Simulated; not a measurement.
# Ti4C4O12, PBE: a self-consistent calculation at fixed positions

Program: an electronic-structure code (development build), plane waves with its own PAW datasets. The cell is a known structure type with other elements put in, at an estimated volume. It was generated, and needn't be a real material.

## Input

Lengths are in Å, energies in eV and positions fractional. Keys for the starting density, mixing and convergence are left out.

```yaml
crystal:
  lattice:
    - [2.27218365, 3.93553667, 0.0]
    - [-2.27218365, 3.93553667, 0.0]
    - [-4.54436731, 2.62368519, 10.03362501]
  atoms:
    - { symbol: Ti, position: [0.0, 0.0, 0.0] }
    - { symbol: Ti, position: [0.0, 0.0, 0.5] }
    - { symbol: Ti, position: [0.5, 0.0, 0.25] }
    - { symbol: Ti, position: [0.5, 0.0, 0.75] }
    - { symbol: C, position: [0.25, 0.5, 0.375] }
    - { symbol: C, position: [0.25, 0.5, 0.875] }
    - { symbol: C, position: [0.75, 0.5, 0.125] }
    - { symbol: C, position: [0.75, 0.5, 0.625] }
    - { symbol: O, position: [0.51, 0.24, 0.375] }
    - { symbol: O, position: [0.51, 0.24, 0.875] }
    - { symbol: O, position: [0.25, 0.76, 0.375] }
    - { symbol: O, position: [0.25, 0.76, 0.875] }
    - { symbol: O, position: [0.99, 0.5, 0.375] }
    - { symbol: O, position: [0.99, 0.5, 0.875] }
    - { symbol: O, position: [0.49, 0.76, 0.125] }
    - { symbol: O, position: [0.49, 0.76, 0.625] }
    - { symbol: O, position: [0.75, 0.24, 0.125] }
    - { symbol: O, position: [0.75, 0.24, 0.625] }
    - { symbol: O, position: [0.01, 0.5, 0.125] }
    - { symbol: O, position: [0.01, 0.5, 0.625] }
kpoints:
  mp_grid: { grid: [5, 5, 2], shift: [0.0, 0.0, 0.5] }
magnetization:
  spin_polarized: true
scf:
  occupations: { method: fermi_dirac }
hamiltonian:
  pseudopotentials: { kind: paw }
  xc: pbe
basis:
  ecutwfc: 420
```

## Result

- Free energy: -17807.6906 eV per cell, -890.3845 eV per atom (its zero depends on the PAW datasets)
- Energy extrapolated to zero smearing: -17807.4635 eV per cell
- Valence electrons: 136
- k-points at the start of the run: 25 (the crystal's symmetry wasn't imposed)
- Spin: collinear
- Total spin moment of the cell: about 8.0 μB

Electrons near each atom are the smooth valence density's integral over a sphere (radii in Å: Ti 1.40, C 1.06, O 0.95). The spheres may overlap, only waves up to 11 Å⁻¹ are summed, and the values aren't ionic charges. The spin moments are the program's own, from other spheres that don't overlap.

| Atom | Electrons | Spin moment, μB |
|---|---|---|
| Ti 1 | 11.29 | 1.29 |
| Ti 2 | 11.29 | 1.29 |
| Ti 3 | 11.29 | 1.29 |
| Ti 4 | 11.29 | 1.29 |
| C 5 | 7.44 | 0.03 |
| C 6 | 7.44 | 0.03 |
| C 7 | 7.44 | 0.03 |
| C 8 | 7.44 | 0.03 |
| O 9 | 6.22 | 0.00 |
| O 10 | 6.22 | 0.00 |
| O 11 | 6.22 | 0.00 |
| O 12 | 6.22 | 0.00 |
| O 13 | 6.22 | 0.00 |
| O 14 | 6.22 | 0.00 |
| O 15 | 6.22 | 0.00 |
| O 16 | 6.22 | 0.00 |
| O 17 | 6.22 | 0.00 |
| O 18 | 6.22 | 0.00 |
| O 19 | 6.22 | 0.00 |
| O 20 | 6.22 | 0.00 |

Long-wave Fourier components of the smooth valence density, as its integral over the cell times exp(-iG·r), in electrons:

| h k l | d, Å | Re | Im |
|---|---|---|---|
| 1 0 -2 | 3.487 | 6.41 | 0.00 |
| 0 1 0 | 3.487 | 6.41 | 0.00 |
| 1 1 2 | 3.487 | 6.41 | 0.00 |
| 1 1 -2 | 2.720 | 49.3 | 0.00 |
| 0 1 4 | 2.720 | 49.3 | 0.00 |
| 1 0 2 | 2.720 | 49.3 | 0.00 |
| 0 0 4 | 2.508 | -28.6 | 0.00 |
| 1 -1 -2 | 2.272 | 12.5 | 0.00 |
| 1 2 2 | 2.272 | 12.5 | 0.00 |
| 2 1 0 | 2.272 | 12.5 | 0.00 |
| 2 1 -2 | 2.070 | -27.3 | 0.00 |
| 1 2 0 | 2.070 | 27.3 | 0.00 |
| 1 -1 -4 | 2.070 | 27.3 | 0.00 |
| 1 -1 0 | 2.070 | -27.3 | 0.00 |

This state isn't known to be the ground state.
